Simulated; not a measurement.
# Gd3Cu3Ge3, r2SCAN: a self-consistent calculation at fixed positions

Program: an electronic-structure code (development build), plane waves with its own PAW datasets. The cell is a known structure type with other elements put in, at an estimated volume. It was generated, and needn't be a real material.

## Input

Lengths are in Å, energies in eV and positions fractional. Keys for the starting density, mixing and convergence are left out.

```yaml
crystal:
  lattice:
    - [6.95169335, 0.0, 0.0]
    - [-3.47584617, 6.02034421, 0.0]
    - [0.0, 0.0, 4.10781857]
  atoms:
    - { symbol: Gd, position: [0.41674, 0.0, 0.0], spin: 7.0 }
    - { symbol: Gd, position: [0.58326, 0.58326, 0.0], spin: -7.0 }
    - { symbol: Gd, position: [0.0, 0.41674, 0.0], spin: 7.0 }
    - { symbol: Cu, position: [0.75131, 0.0, 0.5], spin: -1.0 }
    - { symbol: Cu, position: [0.24869, 0.24869, 0.5], spin: 1.0 }
    - { symbol: Cu, position: [0.0, 0.75131, 0.5], spin: -1.0 }
    - { symbol: Ge, position: [0.6667, 0.3333, 0.5] }
    - { symbol: Ge, position: [0.3333, 0.6667, 0.5] }
    - { symbol: Ge, position: [0.0, 0.0, 0.0] }
kpoints:
  mp_grid: { grid: [3, 3, 5], shift: [0.0, 0.0, 0.0] }
magnetization:
  spin_polarized: true
scf:
  occupations: { method: gaussian, width: 0.2228 }
hamiltonian:
  pseudopotentials: { kind: paw }
  xc: r2scan
basis:
  ecutwfc: 500
```

## Result

- Free energy: -60846.7927 eV per cell, -6760.7547 eV per atom (its zero depends on the PAW datasets)
- Energy extrapolated to zero smearing: -60846.7736 eV per cell
- Valence electrons: 153
- k-points at the start of the run: 12
- Spin: collinear
- Total spin moment of the cell: about 7.1 μB

Electrons near each atom are the smooth valence density's integral over a sphere (radii in Å: Gd 1.40, Cu 1.40, Ge 1.40). The spheres may overlap, only waves up to 11 Å⁻¹ are summed, and the values aren't ionic charges. The spin moments are the program's own, from other spheres that don't overlap.

| Atom | Electrons | Spin moment, μB |
|---|---|---|
| Gd 1 | 15.73 | 7.07 |
| Gd 2 | 15.73 | -7.08 |
| Gd 3 | 15.73 | 7.07 |
| Cu 4 | 18.49 | -0.01 |
| Cu 5 | 18.49 | -0.01 |
| Cu 6 | 18.49 | -0.01 |
| Ge 7 | 13.25 | -0.03 |
| Ge 8 | 13.25 | -0.03 |
| Ge 9 | 13.11 | -0.01 |

Long-wave Fourier components of the smooth valence density, as the integral over the cell of the density times exp(-iG·r), in electrons:

| h k l | d, Å | Re | Im |
|---|---|---|---|
| 1 0 0 | 6.020 | 6.73 | 0.00 |
| 0 1 0 | 6.020 | 6.73 | 0.00 |
| 1 -1 0 | 6.020 | 6.71 | 0.00 |
| 0 0 1 | 4.108 | -21.5 | 0.00 |
| 1 1 0 | 3.476 | 2.10 | 9.02 |
| 1 -2 0 | 3.476 | 2.09 | 9.02 |
| 2 -1 0 | 3.476 | 2.09 | -9.02 |
| 0 1 1 | 3.393 | -3.18 | 0.00 |
| 0 1 -1 | 3.393 | -3.18 | 0.00 |
| 1 0 1 | 3.393 | -3.18 | 0.00 |
| 1 0 -1 | 3.393 | -3.18 | 0.00 |
| 1 -1 1 | 3.393 | -3.17 | 0.00 |
| 1 -1 -1 | 3.393 | -3.17 | 0.00 |
| 2 0 0 | 3.010 | 6.07 | 0.00 |

This state isn't known to be the ground state.
